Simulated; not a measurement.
# BeSb, a composed functional: a self-consistent calculation at fixed positions

Program: an electronic-structure code (development build), plane waves with its own PAW datasets. The cell is a known structure type with other elements put in, at an estimated volume. It was generated, and needn't be a real material.

## Input

Lengths are in Å, energies in eV and positions fractional. Keys for the starting density, mixing and convergence are left out.

```yaml
crystal:
  lattice:
    - [0.0, 2.692137, 2.692137]
    - [2.692137, 0.0, 2.692137]
    - [2.692137, 2.692137, 0.0]
  atoms:
    - { symbol: Be, position: [0.0, 0.0, 0.0] }
    - { symbol: Sb, position: [0.5, 0.5, 0.5] }
kpoints:
  mp_grid: { grid: [4, 4, 4], shift: [0, 0, 0] }
magnetization:
  spin_polarized: false
scf:
  occupations: { method: fermi_dirac, width: 0.1017 }
hamiltonian:
  pseudopotentials: { kind: paw }
  xc:
    exchange: pbe
    correlation: pbe
    exx: [{ coeff: 0.304, omega: 0.676 }, { coeff: 0.086 }]
basis:
  ecutwfc: 420
```

## Result

The hybrid ran on the mesh above. Its free energy and density were then corrected to a 6×6×6 mesh, by adding the change that a PBE run showed between the two meshes.

- Free energy: -6581.2756 eV per cell, -3290.6378 eV per atom (its zero depends on the PAW datasets)
- Valence electrons: 17
- k-points at the start of the run: 8
- Spin: not polarised

Electrons near each atom are the smooth valence density's integral over a sphere (radii in Å: Be 1.31, Sb 1.40). The spheres may overlap, only waves up to 11 Å⁻¹ are summed, and the values aren't ionic charges.

| Atom | Electrons |
|---|---|
| Be 1 | 1.61 |
| Sb 2 | 13.08 |

Long-wave Fourier components of the smooth valence density, as its integral over the cell times exp(-iG·r), in electrons:

| h k l | d, Å | Re | Im |
|---|---|---|---|
| 0 0 1 | 3.109 | -8.57 | 0.00 |
| 0 1 0 | 3.109 | -8.57 | 0.00 |
| 1 0 0 | 3.109 | -8.57 | 0.00 |
| 1 1 1 | 3.109 | -8.57 | 0.00 |
| 0 1 1 | 2.692 | 8.33 | 0.00 |
| 1 0 1 | 2.692 | 8.33 | 0.00 |
| 1 1 0 | 2.692 | 8.33 | 0.00 |
| 1 2 1 | 1.904 | 5.47 | 0.00 |
| 2 1 1 | 1.904 | 5.47 | 0.00 |
| 0 1 -1 | 1.904 | 5.47 | 0.00 |
| 1 0 -1 | 1.904 | 5.47 | 0.00 |
| 1 1 2 | 1.904 | 5.47 | 0.00 |
| 1 -1 0 | 1.904 | 5.47 | 0.00 |
| 0 1 2 | 1.623 | -4.51 | 0.00 |

This state isn't known to be the ground state.
